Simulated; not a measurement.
# Y2, a composed functional: a self-consistent calculation at fixed positions

Program: an electronic-structure code (development build), plane waves with its own PAW datasets. The cell matches entry 1531279 of the Crystallography Open Database, at 1.015 times its volume per atom.

## Input

Lengths are in Å, energies in eV and positions fractional. Keys for the starting density, mixing and convergence are left out.

```yaml
crystal:
  lattice:
    - [3.681392, 0.0, 0.0]
    - [-1.840696, 3.188181, 0.0]
    - [0.0, 0.0, 5.843736]
  atoms:
    - { symbol: "Y", position: [0.3333, 0.6667, 0.25] }
    - { symbol: "Y", position: [0.6666, 0.3333, 0.75] }
kpoints:
  mp_grid: { grid: [6, 6, 3], shift: [0.0, 0.0, 0.0] }
magnetization:
  spin_polarized: false
scf:
  occupations: { method: fermi_dirac }
  lower_state_search: "off"
hamiltonian:
  pseudopotentials: { kind: paw }
  xc: { exchange: r2scan, correlation: pbesol }
basis:
  ecutwfc: 500
```

## Result

- Free energy: -7732.9752 eV per cell, -3866.4876 eV per atom (its zero depends on the PAW datasets)
- Energy extrapolated to zero smearing: -7732.9142 eV per cell
- Valence electrons: 22
- k-points at the start of the run: 26
- Spin: not polarised

Electrons near each atom are the smooth valence density's integral over a sphere (radii in Å: Y 1.40). The spheres may overlap, only waves up to 11 Å⁻¹ are summed, and the values aren't ionic charges.

| Atom | Electrons |
|---|---|
| Y 1 | 8.77 |
| Y 2 | 8.77 |

Long-wave Fourier components of the smooth valence density, as its integral over the cell times exp(-iG·r), in electrons:

| h k l | d, Å | Re | Im |
|---|---|---|---|
| 0 1 0 | 3.188 | -5.50 | 0.00 |
| 1 0 0 | 3.188 | -5.50 | 0.00 |
| 1 -1 0 | 3.188 | -5.50 | 0.00 |
| 0 0 2 | 2.922 | -9.98 | 0.00 |
| 0 1 1 | 2.799 | 8.21 | 0.00 |
| 0 1 -1 | 2.799 | -8.21 | 0.00 |
| 1 0 1 | 2.799 | -8.21 | 0.00 |
| 1 0 -1 | 2.799 | 8.21 | 0.00 |
| 1 -1 1 | 2.799 | 8.21 | 0.00 |
| 1 -1 -1 | 2.799 | -8.21 | 0.00 |
| 0 1 2 | 2.154 | 3.44 | 0.00 |
| 0 1 -2 | 2.154 | 3.44 | 0.00 |
| 1 0 2 | 2.154 | 3.44 | 0.00 |
| 1 0 -2 | 2.154 | 3.44 | 0.00 |

This state isn't known to be the ground state.
